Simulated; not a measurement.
# H3LiPr, a composed functional: a self-consistent calculation at fixed positions

Program: an electronic-structure code (development build), plane waves with its own PAW datasets. The cell is a known structure type with other elements put in, at an estimated volume. It was generated, and needn't be a real material.

## Input

Lengths are in Å, energies in eV and positions fractional. Keys for the starting density, mixing and convergence are left out.

```yaml
crystal:
  lattice:
    - [3.71945, 0.0, 0.0]
    - [0.0, 3.71945, 0.0]
    - [0.0, 0.0, 3.71945]
  atoms:
    - { symbol: H, position: [0.5, 0.0, 0.0] }
    - { symbol: H, position: [0.0, 0.5, 0.0] }
    - { symbol: H, position: [0.0, 0.0, 0.5] }
    - { symbol: Li, position: [0.0, 0.0, 0.0] }
    - { symbol: Pr, position: [0.5, 0.5, 0.5] }
kpoints:
  mp_grid: { grid: [5, 5, 5], shift: [0.0, 0.0, 0.0] }
magnetization:
  spin_polarized: false
scf:
  occupations: { method: fermi_dirac }
  lower_state_search: "off"
hamiltonian:
  pseudopotentials: { kind: paw }
  xc: { exchange: { pbe: 0.45, rpw86: 0.55 }, correlation: vwn5 }
basis:
  ecutwfc: 420
```

## Result

- Free energy: -7294.5202 eV per cell, -1458.9040 eV per atom (its zero depends on the PAW datasets)
- Energy extrapolated to zero smearing: -7294.2750 eV per cell
- Valence electrons: 19
- k-points at the start of the run: 10
- Spin: not polarised

Electrons near each atom are the smooth valence density's integral over a sphere (radii in Å: H 0.66, Li 1.40, Pr 1.40). The spheres may overlap, only waves up to 11 Å⁻¹ are summed, and the values aren't ionic charges.

| Atom | Electrons |
|---|---|
| H 1 | 0.70 |
| H 2 | 0.70 |
| H 3 | 0.70 |
| Li 4 | 3.21 |
| Pr 5 | 10.48 |

Long-wave Fourier components of the smooth valence density, as its integral over the cell times exp(-iG·r), in electrons:

| h k l | d, Å | Re | Im |
|---|---|---|---|
| 0 0 1 | 3.719 | -4.32 | 0.00 |
| 0 1 0 | 3.719 | -4.32 | 0.00 |
| 1 0 0 | 3.719 | -4.32 | 0.00 |
| 0 1 1 | 2.630 | 5.67 | 0.00 |
| 0 1 -1 | 2.630 | 5.67 | 0.00 |
| 1 0 1 | 2.630 | 5.67 | 0.00 |
| 1 0 -1 | 2.630 | 5.67 | 0.00 |
| 1 1 0 | 2.630 | 5.67 | 0.00 |
| 1 -1 0 | 2.630 | 5.67 | 0.00 |
| 1 1 1 | 2.147 | -3.20 | 0.00 |
| 1 1 -1 | 2.147 | -3.20 | 0.00 |
| 1 -1 1 | 2.147 | -3.20 | 0.00 |
| 1 -1 -1 | 2.147 | -3.20 | 0.00 |
| 0 0 2 | 1.860 | 4.86 | 0.00 |

This state isn't known to be the ground state.
